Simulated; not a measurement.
# H4Ca7N4, a composed functional: a self-consistent calculation at fixed positions

Program: an electronic-structure code (development build), plane waves with its own PAW datasets. The cell is a crystal's, with a point defect. It was generated, and needn't be a real material. It carries a charge of -2 e.

## Input

Lengths are in Å, energies in eV and positions fractional. Keys for the starting density, mixing and convergence are left out.

```yaml
crystal:
  lattice:
    - [-0.022659, 4.944645, 4.914333]
    - [4.961596, -0.036677, 4.928351]
    - [4.947626, 4.944693, -0.022707]
  atoms:
    - { symbol: H, position: [0.022904, 0.009654, 0.998604] }
    - { symbol: H, position: [0.485292, 0.999378, 0.015684] }
    - { symbol: H, position: [0.020157, 0.992594, 0.482146] }
    - { symbol: H, position: [0.996675, 0.467691, 0.039006] }
    - { symbol: Ca, position: [0.278168, 0.224849, 0.239038] }
    - { symbol: Ca, position: [0.230793, 0.728846, 0.773379] }
    - { symbol: Ca, position: [0.749811, 0.239466, 0.745959] }
    - { symbol: Ca, position: [0.776251, 0.247044, 0.232316] }
    - { symbol: Ca, position: [0.730293, 0.755361, 0.740102] }
    - { symbol: Ca, position: [0.268908, 0.732228, 0.225146] }
    - { symbol: Ca, position: [0.781471, 0.753314, 0.22671] }
    - { symbol: "N", position: [0.488638, 0.510227, 0.484573] }
    - { symbol: "N", position: [0.980108, 0.507481, 0.514518] }
    - { symbol: "N", position: [0.5036, 0.501773, 0.010435] }
    - { symbol: "N", position: [0.501982, 0.029038, 0.465732] }
kpoints:
  mp_grid: { grid: [3, 3, 3], shift: [0.0, 0.5, 0.0] }
magnetization:
  spin_polarized: false
scf:
  occupations: { method: cold, width: 0.0232 }
  lower_state_search: "off"
hamiltonian:
  pseudopotentials: { kind: paw }
  xc: { exchange: rpbe, correlation: pbe }
total_charge: -2
basis:
  ecutwfc: 420
```

## Result

- Free energy: -14344.8669 eV per cell, -956.3245 eV per atom (its zero depends on the PAW datasets)
- Energy extrapolated to zero smearing: -14344.8668 eV per cell
- Valence electrons: 96
- k-points at the start of the run: 14
- Spin: not polarised

Electrons near each atom are the smooth valence density's integral over a sphere (radii in Å: H 0.66, Ca 1.40, N 1.02). The spheres may overlap, only waves up to 11 Å⁻¹ are summed, and the values aren't ionic charges.

| Atom | Electrons |
|---|---|
| H 1 | 0.66 |
| H 2 | 0.67 |
| H 3 | 0.67 |
| H 4 | 0.68 |
| Ca 5 | 8.72 |
| Ca 6 | 8.58 |
| Ca 7 | 8.59 |
| Ca 8 | 8.66 |
| Ca 9 | 8.69 |
| Ca 10 | 8.77 |
| Ca 11 | 8.67 |
| N 12 | 4.62 |
| N 13 | 4.65 |
| N 14 | 4.79 |
| N 15 | 4.67 |

Long-wave Fourier components of the smooth valence density, as the integral over the cell of the density times exp(-iG·r), in electrons:

| h k l | d, Å | Re | Im |
|---|---|---|---|
| 0 1 0 | 5.745 | -7.47 | 7.67 |
| 0 0 1 | 5.724 | -3.35 | -9.87 |
| 1 0 0 | 5.723 | -7.41 | 8.16 |
| 1 1 1 | 5.689 | 8.55 | 7.05 |
| 0 1 1 | 4.966 | -7.71 | 0.31 |
| 1 0 1 | 4.963 | -7.61 | -0.42 |
| 1 1 0 | 4.933 | 7.48 | 2.23 |
| 1 -1 0 | 3.523 | -6.51 | -0.08 |
| 0 1 -1 | 3.512 | 6.36 | 2.83 |
| 1 0 -1 | 3.503 | 6.70 | -2.73 |
| 1 1 2 | 3.497 | -6.09 | -0.39 |
| 1 2 1 | 3.496 | 6.04 | 3.98 |
| 2 1 1 | 3.486 | 5.83 | 3.46 |
| 1 -1 1 | 3.003 | 2.24 | -4.48 |

This state isn't known to be the ground state.
